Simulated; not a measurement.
# Sb2Au, r2SCAN: a self-consistent calculation at fixed positions

Program: an electronic-structure code (development build), plane waves with its own PAW datasets. The cell is a known structure type with other elements put in, at an estimated volume. It was generated, and needn't be a real material.

## Input

Lengths are in Å, energies in eV and positions fractional. Keys for the starting density, mixing and convergence are left out.

```yaml
crystal:
  lattice:
    - [4.185089, 0.0, 0.0]
    - [-2.092544, 3.624393, 0.0]
    - [0.0, 0.0, 4.691564]
  atoms:
    - { symbol: Sb, position: [0.3333, 0.6667, 0.5] }
    - { symbol: Sb, position: [0.6666, 0.3333, 0.5] }
    - { symbol: Au, position: [0.0, 0.0, 0.0] }
kpoints:
  mp_grid: { grid: [5, 5, 4], shift: [0.0, 0.0, 0.5] }
magnetization:
  spin_polarized: false
scf:
  occupations: { method: fermi_dirac }
  lower_state_search: "off"
hamiltonian:
  pseudopotentials: { kind: paw }
  xc: r2scan
basis:
  ecutwfc: 500
```

## Result

- Free energy: -26156.3028 eV per cell, -8718.7676 eV per atom (its zero depends on the PAW datasets)
- Energy extrapolated to zero smearing: -26156.2687 eV per cell
- Valence electrons: 49
- k-points at the start of the run: 18
- Spin: not polarised

Electrons near each atom are the smooth valence density's integral over a sphere (radii in Å: Sb 1.40, Au 1.40). The spheres may overlap, only waves up to 11 Å⁻¹ are summed, and the values aren't ionic charges.

| Atom | Electrons |
|---|---|
| Sb 1 | 13.60 |
| Sb 2 | 13.60 |
| Au 3 | 17.78 |

Long-wave Fourier components of the smooth valence density, as its integral over the cell times exp(-iG·r), in electrons:

| h k l | d, Å | Re | Im |
|---|---|---|---|
| 0 0 1 | 4.692 | -7.74 | 0.00 |
| 1 0 0 | 3.624 | 3.39 | 0.00 |
| 1 -1 0 | 3.624 | 3.39 | 0.00 |
| 0 1 0 | 3.624 | 3.40 | 0.00 |
| 1 0 1 | 2.868 | 19.8 | 0.00 |
| 1 0 -1 | 2.868 | 19.8 | 0.00 |
| 1 -1 1 | 2.868 | 19.8 | 0.00 |
| 1 -1 -1 | 2.868 | 19.8 | 0.00 |
| 0 1 1 | 2.868 | 19.8 | 0.00 |
| 0 1 -1 | 2.868 | 19.8 | 0.00 |
| 0 0 2 | 2.346 | 23.1 | 0.00 |
| 2 -1 0 | 2.092 | 19.9 | 0.01 |
| 1 1 0 | 2.092 | 19.9 | 0.00 |
| 1 -2 0 | 2.092 | 19.9 | 0.00 |

This state isn't known to be the ground state.
